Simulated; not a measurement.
# MnSnIr, PBE: a self-consistent calculation at fixed positions

Program: an electronic-structure code (development build), plane waves with its own PAW datasets. The cell matches entry 1522487 of the Crystallography Open Database, at 1.023 times its volume per atom.

## Input

Lengths are in Å, energies in eV and positions fractional. Keys for the starting density, mixing and convergence are left out.

```yaml
crystal:
  lattice:
    - [0.0, 3.114217, 3.114217]
    - [3.114217, 0.0, 3.114217]
    - [3.114217, 3.114217, 0.0]
  atoms:
    - { symbol: Mn, position: [0.0, 0.0, 0.0] }
    - { symbol: Sn, position: [0.25, 0.25, 0.25] }
    - { symbol: Ir, position: [0.5, 0.5, 0.5] }
kpoints:
  mp_grid: { grid: [5, 5, 5], shift: [0.0, 0.0, 0.0] }
magnetization:
  spin_polarized: false
scf:
  occupations: { method: fermi_dirac }
  lower_state_search: "off"
hamiltonian:
  pseudopotentials: { kind: paw }
  xc: pbe
basis:
  ecutwfc: 420
```

## Result

- Free energy: -21855.9276 eV per cell, -7285.3092 eV per atom (its zero depends on the PAW datasets)
- Energy extrapolated to zero smearing: -21855.7904 eV per cell
- Valence electrons: 46
- k-points at the start of the run: 10
- Spin: not polarised

Electrons near each atom are the smooth valence density's integral over a sphere (radii in Å: Mn 1.40, Sn 1.40, Ir 1.40). The spheres may overlap, only waves up to 11 Å⁻¹ are summed, and the values aren't ionic charges.

| Atom | Electrons |
|---|---|
| Mn 1 | 14.19 |
| Sn 2 | 12.55 |
| Ir 3 | 15.81 |

Long-wave Fourier components of the smooth valence density, as its integral over the cell times exp(-iG·r), in electrons:

| h k l | d, Å | Re | Im |
|---|---|---|---|
| 0 1 0 | 3.596 | -0.16 | -9.32 |
| 1 0 0 | 3.596 | -0.16 | -9.32 |
| 1 1 1 | 3.596 | -0.16 | 9.32 |
| 0 0 1 | 3.596 | -0.16 | -9.32 |
| 0 1 1 | 3.114 | 12.4 | 0.00 |
| 1 0 1 | 3.114 | 12.4 | 0.00 |
| 1 1 0 | 3.114 | 12.4 | 0.00 |
| 0 1 -1 | 2.202 | 20.8 | 0.00 |
| 1 0 -1 | 2.202 | 20.8 | 0.00 |
| 1 1 2 | 2.202 | 20.8 | 0.00 |
| 1 2 1 | 2.202 | 20.8 | 0.00 |
| 1 -1 0 | 2.202 | 20.8 | 0.00 |
| 2 1 1 | 2.202 | 20.8 | 0.00 |
| 0 2 1 | 1.878 | 2.01 | 4.70 |

This state isn't known to be the ground state.
